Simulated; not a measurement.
# Dy2Ge6, r2SCAN: a self-consistent calculation at fixed positions

Program: an electronic-structure code (development build), plane waves with its own PAW datasets. The cell is strained, with displaced atoms. It was generated, and needn't be a real material.

## Input

Lengths are in Å, energies in eV and positions fractional. Keys for the starting density, mixing and convergence are left out.

```yaml
crystal:
  lattice:
    - [4.135528, 0.02021, -0.056965]
    - [2.015964, -9.990445, -0.096222]
    - [0.055232, -0.025625, -4.034808]
  atoms:
    - { symbol: Dy, position: [0.419939, 0.178049, 0.719672] }
    - { symbol: Dy, position: [0.506411, 0.847113, 0.265759] }
    - { symbol: Ge, position: [0.107289, 0.905901, 0.781173] }
    - { symbol: Ge, position: [0.934005, 0.080071, 0.22365] }
    - { symbol: Ge, position: [0.888273, 0.403555, 0.839222] }
    - { symbol: Ge, position: [0.131852, 0.625911, 0.276526] }
    - { symbol: Ge, position: [0.748068, 0.615669, 0.753429] }
    - { symbol: Ge, position: [0.299584, 0.42039, 0.185038] }
kpoints:
  mp_grid: { grid: [5, 2, 5], shift: [0.5, 0.0, 0.5] }
magnetization:
  spin_polarized: false
scf:
  occupations: { method: fermi_dirac }
  lower_state_search: standard
hamiltonian:
  pseudopotentials: { kind: paw }
  xc: r2scan
basis:
  ecutwfc: 500
```

## Result

- Free energy: -47044.6859 eV per cell, -5880.5857 eV per atom (its zero depends on the PAW datasets)
- Energy extrapolated to zero smearing: -47044.3960 eV per cell
- Valence electrons: 124
- k-points at the start of the run: 26
- Spin: not polarised

Electrons near each atom are the smooth valence density's integral over a sphere (radii in Å: Dy 1.40, Ge 1.40). The spheres may overlap, only waves up to 11 Å⁻¹ are summed, and the values aren't ionic charges.

| Atom | Electrons |
|---|---|
| Dy 1 | 17.80 |
| Dy 2 | 18.02 |
| Ge 3 | 13.07 |
| Ge 4 | 12.97 |
| Ge 5 | 13.33 |
| Ge 6 | 13.28 |
| Ge 7 | 13.20 |
| Ge 8 | 13.36 |

Long-wave Fourier components of the smooth valence density, as its integral over the cell times exp(-iG·r), in electrons:

| h k l | d, Å | Re | Im |
|---|---|---|---|
| 0 1 0 | 9.999 | -0.21 | 3.88 |
| 0 2 0 | 5.000 | 7.05 | 0.98 |
| 1 0 0 | 4.057 | 3.29 | -9.68 |
| 1 1 0 | 4.040 | -10.8 | -2.40 |
| 0 0 1 | 4.033 | 8.43 | -0.99 |
| 0 1 1 | 3.758 | 8.21 | -6.86 |
| 0 1 -1 | 3.723 | -20.3 | -2.83 |
| 1 -1 0 | 3.530 | -3.65 | -4.99 |
| 1 2 0 | 3.497 | 30.2 | -4.15 |
| 0 3 0 | 3.333 | -12.6 | 1.47 |
| 0 2 1 | 3.160 | 12.3 | 5.12 |
| 0 2 -1 | 3.119 | 3.02 | 16.5 |
| 1 1 1 | 2.898 | 20.0 | -13.3 |
| 1 0 1 | 2.896 | -6.27 | 4.32 |

This state isn't known to be the ground state.
